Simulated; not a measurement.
# Ba2Pt4Cl2In2, r2SCAN: a self-consistent calculation at fixed positions

Program: an electronic-structure code (development build), plane waves with its own PAW datasets. The cell is a known structure type with other elements put in, at an estimated volume. It was generated, and needn't be a real material.

## Input

Lengths are in Å, energies in eV and positions fractional. Keys for the starting density, mixing and convergence are left out.

```yaml
crystal:
  lattice:
    - [6.155191, 0.0, 0.0]
    - [3.077595, -6.731352, 0.0]
    - [0.0, 0.0, -5.802654]
  atoms:
    - { symbol: Ba, position: [0.8711, 0.2578, 0.75] }
    - { symbol: Ba, position: [0.1289, 0.7422, 0.25] }
    - { symbol: Pt, position: [0.2839, 0.0, 0.0] }
    - { symbol: Pt, position: [0.7161, 0.0, 0.5] }
    - { symbol: Pt, position: [0.7161, 0.0, 0.0] }
    - { symbol: Pt, position: [0.2839, 0.0, 0.5] }
    - { symbol: Cl, position: [0.2468, 0.5064, 0.75] }
    - { symbol: Cl, position: [0.7532, 0.4936, 0.25] }
    - { symbol: In, position: [0.5694, 0.8612, 0.75] }
    - { symbol: In, position: [0.4306, 0.1388, 0.25] }
kpoints:
  mp_grid: { grid: [3, 3, 3], shift: [0.0, 0.5, 0.5] }
magnetization:
  spin_polarized: false
scf:
  occupations: { method: methfessel_paxton, width: 0.1858 }
  lower_state_search: "off"
hamiltonian:
  pseudopotentials: { kind: paw }
  xc: r2scan
basis:
  ecutwfc: 500
```

## Result

- Free energy: -75460.2157 eV per cell, -7546.0216 eV per atom (its zero depends on the PAW datasets)
- Energy extrapolated to zero smearing: -75460.2072 eV per cell
- Valence electrons: 132
- k-points at the start of the run: 8
- Spin: not polarised

Electrons near each atom are the smooth valence density's integral over a sphere (radii in Å: Ba 1.40, Pt 1.40, Cl 1.28, In 1.40). The spheres may overlap, only waves up to 11 Å⁻¹ are summed, and the values aren't ionic charges.

| Atom | Electrons |
|---|---|
| Ba 1 | 7.51 |
| Ba 2 | 7.51 |
| Pt 3 | 17.75 |
| Pt 4 | 17.75 |
| Pt 5 | 17.75 |
| Pt 6 | 17.75 |
| Cl 7 | 6.19 |
| Cl 8 | 6.19 |
| In 9 | 13.25 |
| In 10 | 13.25 |

Long-wave Fourier components of the smooth valence density, as its integral over the cell times exp(-iG·r), in electrons:

| h k l | d, Å | Re | Im |
|---|---|---|---|
| 0 1 0 | 6.731 | 66.5 | 0.00 |
| 1 0 0 | 5.598 | -22.8 | 0.00 |
| 1 1 0 | 5.598 | -22.8 | 0.00 |
| 0 1 1 | 4.395 | -3.77 | 0.00 |
| 0 1 -1 | 4.395 | 3.77 | 0.00 |
| 1 0 1 | 4.029 | -5.51 | 0.00 |
| 1 0 -1 | 4.029 | 5.51 | 0.00 |
| 1 1 1 | 4.029 | 5.51 | 0.00 |
| 1 1 -1 | 4.029 | -5.51 | 0.00 |
| 1 2 0 | 3.626 | -22.9 | 0.00 |
| 1 -1 0 | 3.626 | -22.9 | 0.00 |
| 0 2 0 | 3.366 | 45.3 | 0.00 |
| 2 1 0 | 3.078 | -11.0 | 0.00 |
| 1 2 1 | 3.075 | 26.9 | 0.00 |

This state isn't known to be the ground state.
